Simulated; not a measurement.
# P6Sn2, PBE: a self-consistent calculation at fixed positions

Program: an electronic-structure code (development build), plane waves with its own PAW datasets. The cell is a known structure type with other elements put in, at an estimated volume. It was generated, and needn't be a real material.

## Input

Lengths are in Å, energies in eV and positions fractional. Keys for the starting density, mixing and convergence are left out.

```yaml
crystal:
  lattice:
    - [4.529242, 3.588337, 0.0]
    - [4.529242, -3.588337, 0.0]
    - [2.229742, 0.0, -5.140313]
  atoms:
    - { symbol: P, position: [0.0105, 0.0105, 0.6906] }
    - { symbol: P, position: [0.9895, 0.9895, 0.3094] }
    - { symbol: Sn, position: [0.3382, 0.3382, 0.8523] }
    - { symbol: Sn, position: [0.6618, 0.6618, 0.1477] }
    - { symbol: P, position: [0.3964, 0.8844, 0.6795] }
    - { symbol: P, position: [0.1156, 0.6036, 0.3205] }
    - { symbol: P, position: [0.6036, 0.1156, 0.3205] }
    - { symbol: P, position: [0.8844, 0.3964, 0.6795] }
kpoints:
  mp_grid: { grid: [4, 4, 4], shift: [0.0, 0.0, 0.0] }
magnetization:
  spin_polarized: false
scf:
  occupations: { method: fermi_dirac }
  lower_state_search: "off"
hamiltonian:
  pseudopotentials: { kind: paw }
  xc: pbe
basis:
  ecutwfc: 420
```

## Result

- Free energy: -16581.6949 eV per cell, -2072.7119 eV per atom (its zero depends on the PAW datasets)
- Energy extrapolated to zero smearing: -16581.6698 eV per cell
- Valence electrons: 58
- k-points at the start of the run: 24
- Spin: not polarised

Electrons near each atom are the smooth valence density's integral over a sphere (radii in Å: P 1.39, Sn 1.40). The spheres may overlap, only waves up to 11 Å⁻¹ are summed, and the values aren't ionic charges.

| Atom | Electrons |
|---|---|
| P 1 | 4.88 |
| P 2 | 4.88 |
| Sn 3 | 11.99 |
| Sn 4 | 11.99 |
| P 5 | 4.68 |
| P 6 | 4.68 |
| P 7 | 4.68 |
| P 8 | 4.68 |

Long-wave Fourier components of the smooth valence density, as its integral over the cell times exp(-iG·r), in electrons:

| h k l | d, Å | Re | Im |
|---|---|---|---|
| 0 1 0 | 5.432 | -5.18 | 0.00 |
| 1 0 0 | 5.432 | -5.18 | 0.00 |
| 0 0 1 | 5.140 | 4.92 | 0.00 |
| 0 1 1 | 4.339 | 5.59 | 0.00 |
| 1 0 1 | 4.339 | 5.59 | 0.00 |
| 1 1 0 | 4.155 | -5.52 | 0.00 |
| 1 1 1 | 4.134 | -10.1 | 0.00 |
| 1 -1 0 | 3.588 | 13.6 | 0.00 |
| 0 1 -1 | 3.326 | -18.9 | 0.00 |
| 1 0 -1 | 3.326 | -18.9 | 0.00 |
| 1 -1 -1 | 2.942 | 11.2 | 0.00 |
| 1 -1 1 | 2.942 | 11.2 | 0.00 |
| 1 2 1 | 2.756 | 9.24 | 0.00 |
| 2 1 1 | 2.756 | 9.24 | 0.00 |

This state isn't known to be the ground state.
